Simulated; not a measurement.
# Mn3Ge3Yb3, PBE: a self-consistent calculation at fixed positions

Program: an electronic-structure code (development build), plane waves with its own PAW datasets. The cell matches entry 1531474 of the Crystallography Open Database, at 1.003 times its volume per atom.

## Input

Lengths are in Å, energies in eV and positions fractional. Keys for the starting density, mixing and convergence are left out.

```yaml
crystal:
  lattice:
    - [6.917374, 0.0, 0.0]
    - [-3.458687, 5.990626, 0.0]
    - [0.0, 0.0, 4.178454]
  atoms:
    - { symbol: Mn, position: [0.2347, 0.0, 0.5] }
    - { symbol: Mn, position: [0.7653, 0.7653, 0.5] }
    - { symbol: Mn, position: [0.0, 0.2347, 0.5] }
    - { symbol: Ge, position: [0.3333, 0.6667, 0.5] }
    - { symbol: Ge, position: [0.6667, 0.3333, 0.5] }
    - { symbol: Yb, position: [0.57873, 0.0, 0.0] }
    - { symbol: Yb, position: [0.42127, 0.42127, 0.0] }
    - { symbol: Yb, position: [0.0, 0.57873, 0.0] }
    - { symbol: Ge, position: [0.0, 0.0, 0.0] }
kpoints:
  mp_grid: { grid: [3, 3, 4], shift: [0.0, 0.0, 0.5] }
magnetization:
  spin_polarized: false
scf:
  occupations: { method: fermi_dirac }
  lower_state_search: "off"
hamiltonian:
  pseudopotentials: { kind: paw }
  xc: pbe
basis:
  ecutwfc: 420
```

## Result

- Free energy: -65967.4516 eV per cell, -7329.7168 eV per atom (its zero depends on the PAW datasets)
- Energy extrapolated to zero smearing: -65967.0581 eV per cell
- Valence electrons: 159
- k-points at the start of the run: 8
- Spin: not polarised

Electrons near each atom are the smooth valence density's integral over a sphere (radii in Å: Mn 1.40, Ge 1.40, Yb 1.40). The spheres may overlap, only waves up to 11 Å⁻¹ are summed, and the values aren't ionic charges.

| Atom | Electrons |
|---|---|
| Mn 1 | 14.35 |
| Mn 2 | 14.35 |
| Mn 3 | 14.35 |
| Ge 4 | 13.05 |
| Ge 5 | 13.05 |
| Yb 6 | 22.05 |
| Yb 7 | 22.05 |
| Yb 8 | 22.05 |
| Ge 9 | 13.07 |

Long-wave Fourier components of the smooth valence density, as its integral over the cell times exp(-iG·r), in electrons:

| h k l | d, Å | Re | Im |
|---|---|---|---|
| 1 0 0 | 5.991 | -0.14 | 0.00 |
| 0 1 0 | 5.991 | -0.14 | 0.00 |
| 1 -1 0 | 5.991 | -0.16 | 0.00 |
| 0 0 1 | 4.178 | 9.54 | 0.00 |
| 1 1 0 | 3.459 | 0.99 | 11.4 |
| 2 -1 0 | 3.459 | 0.99 | -11.4 |
| 1 -2 0 | 3.459 | 0.99 | 11.4 |
| 1 0 1 | 3.427 | -5.97 | 0.00 |
| 1 0 -1 | 3.427 | -5.97 | 0.00 |
| 0 1 1 | 3.427 | -5.97 | 0.00 |
| 0 1 -1 | 3.427 | -5.97 | 0.00 |
| 1 -1 1 | 3.427 | -5.96 | 0.00 |
| 1 -1 -1 | 3.427 | -5.96 | 0.00 |
| 2 0 0 | 2.995 | 24.3 | 0.00 |

This state isn't known to be the ground state.
